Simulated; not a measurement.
# Ni4Sb4Se3, r2SCAN +U: a self-consistent calculation at fixed positions

Program: an electronic-structure code (development build), plane waves with its own PAW datasets. The cell is a crystal's, with a point defect. It was generated, and needn't be a real material.

## Input

Lengths are in Å, energies in eV and positions fractional. Keys for the starting density, mixing and convergence are left out.

```yaml
crystal:
  lattice:
    - [6.193422, -0.043642, -0.019451]
    - [-0.043642, 6.206549, 0.002563]
    - [-0.019451, 0.002563, 6.220728]
  atoms:
    - { symbol: Ni, position: [0.984934, 0.982592, 0.00983], spin: 2.0 }
    - { symbol: Ni, position: [0.530182, 0.017736, 0.465059], spin: -2.0 }
    - { symbol: Ni, position: [0.496473, 0.498117, 0.016604], spin: 2.0 }
    - { symbol: Ni, position: [0.019792, 0.477133, 0.502648], spin: -2.0 }
    - { symbol: Sb, position: [0.628779, 0.636838, 0.624453] }
    - { symbol: Sb, position: [0.877936, 0.36005, 0.099835] }
    - { symbol: Sb, position: [0.110941, 0.874426, 0.352949] }
    - { symbol: Sb, position: [0.369074, 0.119588, 0.880949] }
    - { symbol: Se, position: [0.097435, 0.604942, 0.865236] }
    - { symbol: Se, position: [0.871559, 0.113543, 0.624477] }
    - { symbol: Se, position: [0.617233, 0.874025, 0.126297] }
kpoints:
  mp_grid: { grid: [3, 3, 3], shift: [0.0, 0.0, 0.5] }
magnetization:
  spin_polarized: true
scf:
  occupations: { method: fermi_dirac }
hamiltonian:
  pseudopotentials: { kind: paw }
  xc: r2scan
  hubbard:
    projectors: all-electron-ortho-atomic
    sites: [{ species: Ni, l: d, u_eff: 3.16 }]
total_charge: -1
basis:
  ecutwfc: 500
```

## Result

- Free energy: -65795.9986 eV per cell, -5981.4544 eV per atom (its zero depends on the PAW datasets)
- Energy extrapolated to zero smearing: -65795.9184 eV per cell
- Valence electrons: 181
- k-points at the start of the run: 14
- Spin: collinear
- Total spin moment of the cell: about -2.8 μB

Electrons near each atom are the smooth valence density's integral over a sphere (radii in Å: Ni 1.38, Sb 1.40, Se 1.40). The spheres may overlap, only waves up to 11 Å⁻¹ are summed, and the values aren't ionic charges. The spin moments are the program's own, from other spheres that don't overlap.

| Atom | Electrons | Spin moment, μB |
|---|---|---|
| Ni 1 | 17.88 | -0.73 |
| Ni 2 | 17.58 | -0.83 |
| Ni 3 | 17.52 | -0.78 |
| Ni 4 | 17.50 | -0.86 |
| Sb 5 | 13.01 | 0.01 |
| Sb 6 | 13.23 | 0.05 |
| Sb 7 | 13.15 | 0.04 |
| Sb 8 | 13.11 | 0.07 |
| Se 9 | 15.18 | -0.02 |
| Se 10 | 15.15 | -0.02 |
| Se 11 | 15.20 | -0.02 |

Long-wave Fourier components of the smooth valence density, as its integral over the cell times exp(-iG·r), in electrons:

| h k l | d, Å | Re | Im |
|---|---|---|---|
| 0 0 1 | 6.221 | 12.7 | 4.53 |
| 0 1 0 | 6.206 | 11.4 | 7.19 |
| 1 0 0 | 6.193 | 12.7 | 14.6 |
| 1 -1 0 | 4.415 | -11.3 | 9.99 |
| 1 0 -1 | 4.403 | -10.0 | -9.55 |
| 0 1 1 | 4.395 | 0.40 | -12.4 |
| 0 1 -1 | 4.392 | -13.4 | 11.7 |
| 1 0 1 | 4.375 | -0.73 | -3.42 |
| 1 1 0 | 4.353 | -3.73 | -1.33 |
| 1 -1 -1 | 3.609 | 33.5 | -11.0 |
| 1 -1 1 | 3.592 | 33.2 | -1.73 |
| 1 1 -1 | 3.573 | 32.3 | 5.00 |
| 1 1 1 | 3.560 | 19.6 | 2.53 |
| 0 0 2 | 3.110 | 53.4 | -10.3 |

This state isn't known to be the ground state.
